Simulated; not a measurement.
# Y2Li2F8, a composed functional: a self-consistent calculation at fixed positions

Program: an electronic-structure code (development build), plane waves with its own PAW datasets. The cell is a slab in vacuum. It was generated, and needn't be a real material.

## Input

Lengths are in Å, energies in eV and positions fractional. Keys for the starting density, mixing and convergence are left out.

```yaml
crystal:
  lattice:
    - [4.942046, 0.0, 0.0]
    - [0.031253, 4.970005, 0.0]
    - [0.0, 0.0, 21.56083736]
  atoms:
    - { symbol: "Y", position: [0.023113, 0.760323, 0.43499635] }
    - { symbol: "Y", position: [0.538971, 0.74128, 0.56252325] }
    - { symbol: Li, position: [0.50331, 0.250739, 0.44230861] }
    - { symbol: Li, position: [0.023716, 0.260614, 0.56746373] }
    - { symbol: F, position: [0.345049, 0.992838, 0.4860907] }
    - { symbol: F, position: [0.729962, 0.455838, 0.6057667] }
    - { symbol: F, position: [0.659577, 0.539831, 0.4795521] }
    - { symbol: F, position: [0.304395, 0.103814, 0.60513723] }
    - { symbol: F, position: [0.173241, 0.538834, 0.52537059] }
    - { symbol: F, position: [0.785577, 0.092716, 0.3942333] }
    - { symbol: F, position: [0.855291, 0.987325, 0.52211844] }
    - { symbol: F, position: [0.233258, 0.41802, 0.40183012] }
kpoints:
  mp_grid: { grid: [4, 4, 1], shift: [0.5, 0.0, 0.0] }
magnetization:
  spin_polarized: false
scf:
  occupations: { method: fermi_dirac }
  lower_state_search: "off"
hamiltonian:
  pseudopotentials: { kind: paw }
  xc: { exchange: { pbe: 0.86, slater: 0.14 }, correlation: pbe }
efield:
  axis: 3
  dipole_correction: true
basis:
  ecutwfc: 420
```

## Result

- Free energy: -14523.5952 eV per cell, -1210.2996 eV per atom (its zero depends on the PAW datasets)
- Energy extrapolated to zero smearing: -14523.5952 eV per cell
- Valence electrons: 84
- k-points at the start of the run: 8
- Spin: not polarised

Electrons near each atom are the smooth valence density's integral over a sphere (radii in Å: Y 1.40, Li 1.40, F 0.96). The spheres may overlap, only waves up to 11 Å⁻¹ are summed, and the values aren't ionic charges.

| Atom | Electrons |
|---|---|
| Y 1 | 8.86 |
| Y 2 | 9.21 |
| Li 3 | 4.50 |
| Li 4 | 4.25 |
| F 5 | 6.76 |
| F 6 | 6.77 |
| F 7 | 6.76 |
| F 8 | 6.70 |
| F 9 | 6.75 |
| F 10 | 6.69 |
| F 11 | 6.75 |
| F 12 | 6.73 |

Long-wave Fourier components of the smooth valence density, as the integral over the cell of the density times exp(-iG·r), in electrons:

| h k l | d, Å | Re | Im |
|---|---|---|---|
| 0 0 1 | 21.561 | -75.1 | 0.87 |
| 0 0 2 | 10.780 | 52.0 | -1.36 |
| 0 0 3 | 7.187 | -23.5 | 1.34 |
| 0 0 4 | 5.390 | -0.21 | -1.00 |
| 0 1 0 | 4.970 | -0.97 | 2.01 |
| 1 0 0 | 4.942 | -0.98 | 0.08 |
| 0 1 1 | 4.843 | 0.36 | -4.69 |
| 0 1 -1 | 4.843 | 1.24 | -2.65 |
| 1 0 1 | 4.817 | 0.38 | -5.20 |
| 1 0 -1 | 4.817 | 1.42 | 5.58 |
| 0 1 2 | 4.513 | 0.54 | 9.07 |
| 0 1 -2 | 4.513 | -1.11 | 6.24 |
| 1 0 2 | 4.492 | 0.34 | 7.73 |
| 1 0 -2 | 4.492 | -1.80 | -9.31 |

This state isn't known to be the ground state.
